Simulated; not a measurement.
# Cu5Ce, PBE: a self-consistent calculation at fixed positions

Program: an electronic-structure code (development build), plane waves with its own PAW datasets. The cell is strained, with displaced atoms. It was generated, and needn't be a real material.

## Input

Lengths are in Å, energies in eV and positions fractional. Keys for the starting density, mixing and convergence are left out.

```yaml
crystal:
  lattice:
    - [2.558142, 4.425388, -0.0186]
    - [-2.528923, 4.408519, 0.027494]
    - [-0.036782, 0.004098, 4.128207]
  atoms:
    - { symbol: Cu, position: [0.328999, 0.337051, 0.045217] }
    - { symbol: Cu, position: [0.687728, 0.642604, 0.004331] }
    - { symbol: Cu, position: [0.490884, 0.481974, 0.501583] }
    - { symbol: Cu, position: [0.482214, 0.005687, 0.465306] }
    - { symbol: Cu, position: [0.987338, 0.526216, 0.500972] }
    - { symbol: Ce, position: [0.018487, 0.015967, 0.986211] }
kpoints:
  mp_grid: { grid: [4, 4, 4], shift: [0.0, 0.0, 0.5] }
magnetization:
  spin_polarized: false
scf:
  occupations: { method: fermi_dirac }
  lower_state_search: "off"
hamiltonian:
  pseudopotentials: { kind: paw }
  xc: pbe
basis:
  ecutwfc: 420
```

## Result

- Free energy: -39701.7249 eV per cell, -6616.9541 eV per atom (its zero depends on the PAW datasets)
- Energy extrapolated to zero smearing: -39701.5712 eV per cell
- Valence electrons: 107
- k-points at the start of the run: 32
- Spin: not polarised

Electrons near each atom are the smooth valence density's integral over a sphere (radii in Å: Cu 1.40, Ce 1.40). The spheres may overlap, only waves up to 11 Å⁻¹ are summed, and the values aren't ionic charges.

| Atom | Electrons |
|---|---|
| Cu 1 | 18.83 |
| Cu 2 | 18.74 |
| Cu 3 | 18.75 |
| Cu 4 | 18.76 |
| Cu 5 | 18.76 |
| Ce 6 | 9.34 |

Long-wave Fourier components of the smooth valence density, as the integral over the cell of the density times exp(-iG·r), in electrons:

| h k l | d, Å | Re | Im |
|---|---|---|---|
| 1 0 0 | 4.421 | -23.5 | -1.60 |
| 1 1 0 | 4.417 | -26.0 | 1.19 |
| 0 1 0 | 4.395 | -28.0 | -1.71 |
| 0 0 1 | 4.128 | -9.64 | -7.72 |
| 1 0 -1 | 3.039 | 10.1 | -3.70 |
| 0 1 1 | 3.034 | -0.43 | -1.91 |
| 1 1 1 | 3.019 | 7.75 | 1.56 |
| 1 1 -1 | 3.013 | 1.72 | -10.1 |
| 1 0 1 | 2.995 | 2.91 | 7.48 |
| 0 1 -1 | 2.984 | 6.00 | -0.63 |
| 2 1 0 | 2.556 | 16.5 | -2.62 |
| 1 -1 0 | 2.543 | 16.5 | -9.07 |
| 1 2 0 | 2.541 | 16.3 | -6.57 |
| 2 0 0 | 2.210 | 22.9 | 7.14 |

This state isn't known to be the ground state. Spin polarisation was switched off, and a magnetic state may lie much lower.
